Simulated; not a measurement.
# HoPb, PBE: a self-consistent calculation at fixed positions

Program: an electronic-structure code (development build), plane waves with its own PAW datasets. The cell is a known structure type with other elements put in, at an estimated volume. It was generated, and needn't be a real material.

## Input

Lengths are in Å, energies in eV and positions fractional. Keys for the starting density, mixing and convergence are left out.

```yaml
crystal:
  lattice:
    - [0.0, 3.09795, 3.09795]
    - [3.09795, 0.0, 3.09795]
    - [3.09795, 3.09795, 0.0]
  atoms:
    - { symbol: Ho, position: [0.0, 0.0, 0.0] }
    - { symbol: Pb, position: [0.5, 0.5, 0.5] }
kpoints:
  mp_grid: { grid: [5, 5, 5], shift: [0.0, 0.0, 0.0] }
magnetization:
  spin_polarized: false
scf:
  occupations: { method: methfessel_paxton, width: 0.2114 }
  lower_state_search: "off"
hamiltonian:
  pseudopotentials: { kind: paw }
  xc: pbe
basis:
  ecutwfc: 420
```

## Result

- Free energy: -23223.4981 eV per cell, -11611.7490 eV per atom (its zero depends on the PAW datasets)
- Energy extrapolated to zero smearing: -23223.4576 eV per cell
- Valence electrons: 35
- k-points at the start of the run: 10
- Spin: not polarised

Electrons near each atom are the smooth valence density's integral over a sphere (radii in Å: Ho 1.40, Pb 1.40). The spheres may overlap, only waves up to 11 Å⁻¹ are summed, and the values aren't ionic charges.

| Atom | Electrons |
|---|---|
| Ho 1 | 18.96 |
| Pb 2 | 12.22 |

Long-wave Fourier components of the smooth valence density, as its integral over the cell times exp(-iG·r), in electrons:

| h k l | d, Å | Re | Im |
|---|---|---|---|
| 0 0 1 | 3.577 | 6.24 | 0.00 |
| 0 1 0 | 3.577 | 6.24 | 0.00 |
| 1 0 0 | 3.577 | 6.24 | 0.00 |
| 1 1 1 | 3.577 | 6.24 | 0.00 |
| 0 1 1 | 3.098 | 21.5 | 0.00 |
| 1 0 1 | 3.098 | 21.5 | 0.00 |
| 1 1 0 | 3.098 | 21.5 | 0.00 |
| 1 2 1 | 2.191 | 15.4 | 0.00 |
| 2 1 1 | 2.191 | 15.4 | 0.00 |
| 0 1 -1 | 2.191 | 15.4 | 0.00 |
| 1 0 -1 | 2.191 | 15.4 | 0.00 |
| 1 1 2 | 2.191 | 15.4 | 0.00 |
| 1 -1 0 | 2.191 | 15.4 | 0.00 |
| 0 1 2 | 1.868 | 4.98 | 0.00 |

This state isn't known to be the ground state.
